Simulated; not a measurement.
# AlAsO4Pb2Au2Ni2, a composed functional: a self-consistent calculation at fixed positions

Program: an electronic-structure code (development build), plane waves with its own PAW datasets. The cell is a stack of two films. It was generated, and needn't be a real material.

## Input

Lengths are in Å, energies in eV and positions fractional. Keys for the starting density, mixing and convergence are left out.

```yaml
crystal:
  lattice:
    - [4.444235, 0.025822, 0.002464]
    - [-2.150074, 3.846035, -0.012926]
    - [0.005934, -0.032365, 10.703689]
  atoms:
    - { symbol: Al, position: [0.390686, 0.904891, 0.193754] }
    - { symbol: As, position: [0.089728, 0.330743, 0.269995] }
    - { symbol: O, position: [0.657364, 0.191699, 0.330332] }
    - { symbol: O, position: [0.66484, 0.159108, 0.060878] }
    - { symbol: O, position: [0.279535, 0.443657, 0.136535] }
    - { symbol: O, position: [0.995168, 0.83379, 0.242718] }
    - { symbol: Pb, position: [0.898706, 0.34141, 0.467973] }
    - { symbol: Pb, position: [0.507686, 0.624689, 0.767747] }
    - { symbol: Au, position: [0.48726, 0.6163, 0.531403] }
    - { symbol: Au, position: [0.167483, 0.941707, 0.844631] }
    - { symbol: Ni, position: [0.230123, 0.986592, 0.606012] }
    - { symbol: Ni, position: [0.864238, 0.352301, 0.901596] }
kpoints:
  mp_grid: { grid: [5, 5, 2], shift: [0.0, 0.0, 0.5] }
magnetization:
  spin_polarized: false
scf:
  occupations: { method: fermi_dirac }
  lower_state_search: "off"
hamiltonian:
  pseudopotentials: { kind: paw }
  xc:
    exchange: { pbe: { weight: 1.0, kappa: 0.661, mu: 0.2783 } }
    correlation: { pbe: { weight: 1.0, beta: 0.0589 } }
basis:
  ecutwfc: 420
```

## Result

- Free energy: -69898.7649 eV per cell, -5824.8971 eV per atom (its zero depends on the PAW datasets)
- Energy extrapolated to zero smearing: -69898.6790 eV per cell
- Valence electrons: 144
- k-points at the start of the run: 25
- Spin: not polarised

Electrons near each atom are the smooth valence density's integral over a sphere (radii in Å: Al 1.40, As 1.40, O 0.95, Pb 1.40, Au 1.40, Ni 1.38). The spheres may overlap, only waves up to 11 Å⁻¹ are summed, and the values aren't ionic charges.

| Atom | Electrons |
|---|---|
| Al 1 | 3.67 |
| As 2 | 15.80 |
| O 3 | 6.04 |
| O 4 | 5.60 |
| O 5 | 5.84 |
| O 6 | 5.72 |
| Pb 7 | 13.09 |
| Pb 8 | 12.26 |
| Au 9 | 18.30 |
| Au 10 | 18.05 |
| Ni 11 | 17.56 |
| Ni 12 | 17.64 |

Long-wave Fourier components of the smooth valence density, as its integral over the cell times exp(-iG·r), in electrons:

| h k l | d, Å | Re | Im |
|---|---|---|---|
| 0 0 1 | 10.704 | -12.7 | 15.8 |
| 0 0 2 | 5.352 | -1.29 | 11.9 |
| 1 0 0 | 3.892 | 10.5 | -14.0 |
| 0 1 0 | 3.858 | -5.38 | -13.2 |
| 1 -1 0 | 3.810 | -9.31 | 2.10 |
| 1 0 -1 | 3.660 | 4.12 | 19.7 |
| 1 0 1 | 3.655 | 21.1 | -0.75 |
| 0 1 -1 | 3.637 | 20.9 | -20.2 |
| 0 1 1 | 3.623 | -17.2 | 0.49 |
| 1 -1 1 | 3.594 | 8.83 | 0.03 |
| 1 -1 -1 | 3.585 | -33.5 | -10.1 |
| 0 0 3 | 3.568 | -26.8 | 32.8 |
| 1 0 -2 | 3.151 | 9.88 | -6.37 |
| 1 0 2 | 3.145 | -29.0 | 34.4 |

This state isn't known to be the ground state.
